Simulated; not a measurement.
# Li8Cl7O, r2SCAN: a self-consistent calculation at fixed positions

Program: an electronic-structure code (development build), plane waves with its own PAW datasets. The cell is a crystal's, with a point defect. It was generated, and needn't be a real material.

## Input

Lengths are in Å, energies in eV and positions fractional. Keys for the starting density, mixing and convergence are left out.

```yaml
crystal:
  lattice:
    - [0.0, 5.09758262, 5.09758262]
    - [5.09758262, 0.0, 5.09758262]
    - [5.09758262, 5.09758262, 0.0]
  atoms:
    - { symbol: Li, position: [0.0, 0.0, 0.0] }
    - { symbol: Li, position: [0.009925842, 0.009925842, 0.490074158] }
    - { symbol: Li, position: [0.009925842, 0.490074158, 0.009925842] }
    - { symbol: Li, position: [0.009925842, 0.490074158, 0.490074158] }
    - { symbol: Li, position: [0.490074158, 0.009925842, 0.009925842] }
    - { symbol: Li, position: [0.490074158, 0.009925842, 0.490074158] }
    - { symbol: Li, position: [0.490074158, 0.490074158, 0.009925842] }
    - { symbol: Li, position: [0.5, 0.5, 0.5] }
    - { symbol: Cl, position: [0.25, 0.25, 0.25] }
    - { symbol: Cl, position: [0.25, 0.25, 0.75] }
    - { symbol: Cl, position: [0.25, 0.75, 0.25] }
    - { symbol: Cl, position: [0.25, 0.75, 0.75] }
    - { symbol: Cl, position: [0.75, 0.25, 0.25] }
    - { symbol: Cl, position: [0.75, 0.25, 0.75] }
    - { symbol: Cl, position: [0.75, 0.75, 0.25] }
    - { symbol: O, position: [0.75, 0.75, 0.75], spin: 1.0 }
kpoints:
  mp_grid: { grid: [3, 3, 3], shift: [0.0, 0.0, 0.0] }
magnetization:
  spin_polarized: true
scf:
  occupations: { method: fermi_dirac }
hamiltonian:
  pseudopotentials: { kind: paw }
  xc: r2scan
basis:
  ecutwfc: 500
```

## Result

- Free energy: -9821.6208 eV per cell, -613.8513 eV per atom (its zero depends on the PAW datasets)
- Energy extrapolated to zero smearing: -9821.6206 eV per cell
- Valence electrons: 79
- k-points at the start of the run: 14 (the crystal's symmetry wasn't imposed)
- Spin: collinear
- Total spin moment of the cell: about 1.0 μB

Electrons near each atom are the smooth valence density's integral over a sphere (radii in Å: Li 1.40, Cl 1.28, O 0.95). The spheres may overlap, only waves up to 11 Å⁻¹ are summed, and the values aren't ionic charges. The spin moments are the program's own, from other spheres that don't overlap.

| Atom | Electrons | Spin moment, μB |
|---|---|---|
| Li 1 | 2.67 | 0.00 |
| Li 2 | 2.64 | 0.00 |
| Li 3 | 2.64 | 0.00 |
| Li 4 | 2.62 | 0.00 |
| Li 5 | 2.62 | 0.00 |
| Li 6 | 2.64 | 0.00 |
| Li 7 | 2.64 | 0.00 |
| Li 8 | 2.67 | 0.00 |
| Cl 9 | 6.33 | 0.00 |
| Cl 10 | 6.29 | 0.01 |
| Cl 11 | 6.29 | 0.01 |
| Cl 12 | 6.29 | 0.00 |
| Cl 13 | 6.29 | 0.00 |
| Cl 14 | 6.29 | 0.01 |
| Cl 15 | 6.29 | 0.01 |
| O 16 | 5.34 | 0.92 |

Long-wave Fourier components of the smooth valence density, as its integral over the cell times exp(-iG·r), in electrons:

| h k l | d, Å | Re | Im |
|---|---|---|---|
| 0 0 1 | 5.886 | 0.00 | -1.09 |
| 0 1 0 | 5.886 | 0.00 | -1.09 |
| 1 0 0 | 5.886 | 0.00 | -1.09 |
| 1 1 1 | 5.886 | 0.00 | 1.09 |
| 0 1 1 | 5.098 | -0.09 | 0.00 |
| 1 0 1 | 5.098 | 0.10 | 0.00 |
| 1 1 0 | 5.098 | 0.10 | 0.00 |
| 0 1 -1 | 3.604 | 0.51 | 0.00 |
| 1 0 -1 | 3.604 | 0.65 | 0.00 |
| 1 1 2 | 3.604 | 0.65 | 0.00 |
| 1 2 1 | 3.604 | 0.65 | 0.00 |
| 1 -1 0 | 3.604 | 0.66 | 0.00 |
| 2 1 1 | 3.604 | 0.51 | 0.00 |
| 0 1 2 | 3.074 | 0.00 | -1.26 |

This state isn't known to be the ground state.
